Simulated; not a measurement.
# Ni3B6Dy2, a composed functional: a self-consistent calculation at fixed positions

Program: an electronic-structure code (development build), plane waves with its own PAW datasets. The cell is a known structure type with other elements put in, at an estimated volume. It was generated, and needn't be a real material.

## Input

Lengths are in Å, energies in eV and positions fractional. Keys for the starting density, mixing and convergence are left out.

```yaml
crystal:
  lattice:
    - [3.852903, 4.346451, 0.0]
    - [3.852903, -4.346451, 0.0]
    - [0.0, 0.0, -3.478575]
  atoms:
    - { symbol: Ni, position: [0.236, 0.236, 0.0] }
    - { symbol: Ni, position: [0.764, 0.764, 0.0] }
    - { symbol: B, position: [0.391, 0.077, 0.5] }
    - { symbol: B, position: [0.609, 0.923, 0.5] }
    - { symbol: B, position: [0.077, 0.391, 0.5] }
    - { symbol: B, position: [0.923, 0.609, 0.5] }
    - { symbol: B, position: [0.376, 0.376, 0.5] }
    - { symbol: B, position: [0.624, 0.624, 0.5] }
    - { symbol: Dy, position: [0.274, 0.726, 0.0] }
    - { symbol: Dy, position: [0.726, 0.274, 0.0] }
    - { symbol: Ni, position: [0.0, 0.0, 0.5] }
kpoints:
  mp_grid: { grid: [3, 3, 5], shift: [0.5, 0.5, 0.0] }
magnetization:
  spin_polarized: false
scf:
  occupations: { method: fermi_dirac, width: 0.0104 }
  lower_state_search: standard
hamiltonian:
  pseudopotentials: { kind: paw }
  xc: { exchange: r2scan, correlation: pbe }
basis:
  ecutwfc: 500
```

## Result

- Free energy: -39703.2966 eV per cell, -3609.3906 eV per atom (its zero depends on the PAW datasets)
- Energy extrapolated to zero smearing: -39703.2921 eV per cell
- Valence electrons: 112
- k-points at the start of the run: 12
- Spin: not polarised

Electrons near each atom are the smooth valence density's integral over a sphere (radii in Å: Ni 1.38, B 1.15, Dy 1.40). The spheres may overlap, only waves up to 11 Å⁻¹ are summed, and the values aren't ionic charges.

| Atom | Electrons |
|---|---|
| Ni 1 | 18.32 |
| Ni 2 | 18.32 |
| B 3 | 3.25 |
| B 4 | 3.25 |
| B 5 | 3.25 |
| B 6 | 3.25 |
| B 7 | 3.31 |
| B 8 | 3.31 |
| Dy 9 | 17.90 |
| Dy 10 | 17.90 |
| Ni 11 | 17.92 |

Long-wave Fourier components of the smooth valence density, as its integral over the cell times exp(-iG·r), in electrons:

| h k l | d, Å | Re | Im |
|---|---|---|---|
| 0 1 0 | 5.766 | 11.4 | 0.00 |
| 1 0 0 | 5.766 | 11.4 | 0.00 |
| 1 -1 0 | 4.346 | 18.0 | 0.00 |
| 1 1 0 | 3.853 | 7.35 | 0.00 |
| 0 0 1 | 3.479 | 32.0 | 0.00 |
| 0 1 1 | 2.979 | -13.3 | 0.00 |
| 0 1 -1 | 2.979 | -13.3 | 0.00 |
| 1 0 1 | 2.979 | -13.3 | 0.00 |
| 1 0 -1 | 2.979 | -13.3 | 0.00 |
| 0 2 0 | 2.883 | -34.0 | 0.00 |
| 2 0 0 | 2.883 | -34.0 | 0.00 |
| 1 -1 1 | 2.716 | -9.71 | 0.00 |
| 1 -1 -1 | 2.716 | -9.71 | 0.00 |
| 1 -2 0 | 2.712 | 23.2 | 0.00 |

A later search on this cell and these settings reached a state 1.8 meV per atom lower, so the state above isn't the ground state.
